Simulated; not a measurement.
# Ag6Te4Rb2, PBE: a self-consistent calculation at fixed positions

Program: an electronic-structure code (development build), plane waves with its own PAW datasets. The cell is disordered. It was generated, and needn't be a real material.

## Input

Lengths are in Å, energies in eV and positions fractional. Keys for the starting density, mixing and convergence are left out.

```yaml
crystal:
  lattice:
    - [7.545976, -0.636794, 1.555794]
    - [1.597163, 6.35323, 0.949377]
    - [-1.998038, -1.258443, 7.153286]
  atoms:
    - { symbol: Ag, position: [0.777741, 0.760066, 0.88973] }
    - { symbol: Ag, position: [0.711005, 0.27789, 0.312958] }
    - { symbol: Te, position: [0.071449, 0.163969, 0.231683] }
    - { symbol: Te, position: [0.862722, 0.370244, 0.663219] }
    - { symbol: Te, position: [0.666981, 0.214609, 0.924898] }
    - { symbol: Te, position: [0.077358, 0.461097, 0.971252] }
    - { symbol: Ag, position: [0.347892, 0.414176, 0.234713] }
    - { symbol: Ag, position: [0.13784, 0.862994, 0.86063] }
    - { symbol: Rb, position: [0.314881, 0.206599, 0.631916] }
    - { symbol: Rb, position: [0.475956, 0.877181, 0.196708] }
    - { symbol: Ag, position: [0.153704, 0.765728, 0.461505] }
    - { symbol: Ag, position: [0.7856, 0.949761, 0.55896] }
kpoints:
  mp_grid: { grid: [3, 3, 3], shift: [0.5, 0.5, 0.0] }
magnetization:
  spin_polarized: false
scf:
  occupations: { method: fermi_dirac }
  lower_state_search: "off"
hamiltonian:
  pseudopotentials: { kind: paw }
  xc: pbe
basis:
  ecutwfc: 420
```

## Result

- Free energy: -79995.8273 eV per cell, -6666.3189 eV per atom (its zero depends on the PAW datasets)
- Energy extrapolated to zero smearing: -79995.7372 eV per cell
- Valence electrons: 196
- k-points at the start of the run: 14
- Spin: not polarised

Electrons near each atom are the smooth valence density's integral over a sphere (radii in Å: Ag 1.40, Te 1.40, Rb 1.40). The spheres may overlap, only waves up to 11 Å⁻¹ are summed, and the values aren't ionic charges.

| Atom | Electrons |
|---|---|
| Ag 1 | 17.96 |
| Ag 2 | 18.01 |
| Te 3 | 14.07 |
| Te 4 | 14.05 |
| Te 5 | 14.05 |
| Te 6 | 14.12 |
| Ag 7 | 18.00 |
| Ag 8 | 17.89 |
| Rb 9 | 7.50 |
| Rb 10 | 7.48 |
| Ag 11 | 17.90 |
| Ag 12 | 17.91 |

Long-wave Fourier components of the smooth valence density, as its integral over the cell times exp(-iG·r), in electrons:

| h k l | d, Å | Re | Im |
|---|---|---|---|
| 1 0 0 | 7.591 | 31.5 | 11.6 |
| 0 0 1 | 7.498 | 4.74 | -1.33 |
| 0 1 0 | 6.484 | 6.95 | -14.3 |
| 1 1 0 | 5.442 | 20.1 | 27.5 |
| 1 0 -1 | 5.440 | 22.6 | -23.9 |
| 1 0 1 | 5.235 | -23.7 | 18.3 |
| 0 1 -1 | 5.110 | 16.0 | -11.9 |
| 0 1 1 | 4.722 | -40.6 | 12.4 |
| 1 1 -1 | 4.617 | -20.2 | 11.4 |
| 1 -1 0 | 4.540 | -13.8 | -3.62 |
| 1 1 1 | 4.219 | -21.1 | -20.5 |
| 1 -1 1 | 3.941 | 22.9 | -7.62 |
| 1 -1 -1 | 3.829 | -13.1 | 4.69 |
| 2 0 0 | 3.796 | -44.6 | -21.1 |

This state isn't known to be the ground state.
